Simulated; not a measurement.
# Al2LaBi2, PBE: a self-consistent calculation at fixed positions

Program: an electronic-structure code (development build), plane waves with its own PAW datasets. The cell is a known structure type with other elements put in, at an estimated volume. It was generated, and needn't be a real material.

## Input

Lengths are in Å, energies in eV and positions fractional. Keys for the starting density, mixing and convergence are left out.

```yaml
crystal:
  lattice:
    - [0.0, 4.773771, 0.0]
    - [4.773771, 0.0, 0.0]
    - [2.386885, 2.386885, -6.125709]
  atoms:
    - { symbol: Al, position: [0.75, 0.25, 0.5] }
    - { symbol: Al, position: [0.25, 0.75, 0.5] }
    - { symbol: La, position: [0.0, 0.0, 0.0] }
    - { symbol: Bi, position: [0.378, 0.378, 0.244] }
    - { symbol: Bi, position: [0.622, 0.622, 0.756] }
kpoints:
  mp_grid: { grid: [4, 4, 3], shift: [0.5, 0.5, 0.0] }
magnetization:
  spin_polarized: false
scf:
  occupations: { method: methfessel_paxton, width: 0.1594 }
  lower_state_search: "off"
hamiltonian:
  pseudopotentials: { kind: paw }
  xc: pbe
basis:
  ecutwfc: 420
```

## Result

- Free energy: -32117.9199 eV per cell, -6423.5840 eV per atom (its zero depends on the PAW datasets)
- Energy extrapolated to zero smearing: -32117.9182 eV per cell
- Valence electrons: 47
- k-points at the start of the run: 16
- Spin: not polarised

Electrons near each atom are the smooth valence density's integral over a sphere (radii in Å: Al 1.40, La 1.40, Bi 1.40). The spheres may overlap, only waves up to 11 Å⁻¹ are summed, and the values aren't ionic charges.

| Atom | Electrons |
|---|---|
| Al 1 | 1.95 |
| Al 2 | 1.95 |
| La 3 | 8.13 |
| Bi 4 | 12.99 |
| Bi 5 | 12.99 |

Long-wave Fourier components of the smooth valence density, as its integral over the cell times exp(-iG·r), in electrons:

| h k l | d, Å | Re | Im |
|---|---|---|---|
| 0 0 1 | 6.126 | 5.08 | 0.00 |
| 0 1 0 | 4.448 | -9.17 | 0.00 |
| 1 0 0 | 4.448 | -9.17 | 0.00 |
| 0 1 1 | 4.448 | -9.16 | 0.00 |
| 1 0 1 | 4.448 | -9.16 | 0.00 |
| 1 1 1 | 3.376 | 21.0 | 0.00 |
| 1 -1 0 | 3.376 | 21.0 | 0.00 |
| 0 1 2 | 3.103 | 15.0 | 0.00 |
| 0 1 -1 | 3.103 | 15.0 | 0.00 |
| 1 0 -1 | 3.103 | 15.0 | 0.00 |
| 1 0 2 | 3.103 | 15.0 | 0.00 |
| 0 0 2 | 3.063 | -11.1 | 0.00 |
| 1 1 0 | 2.956 | 5.28 | 0.00 |
| 1 1 2 | 2.956 | 5.29 | 0.00 |

This state isn't known to be the ground state.
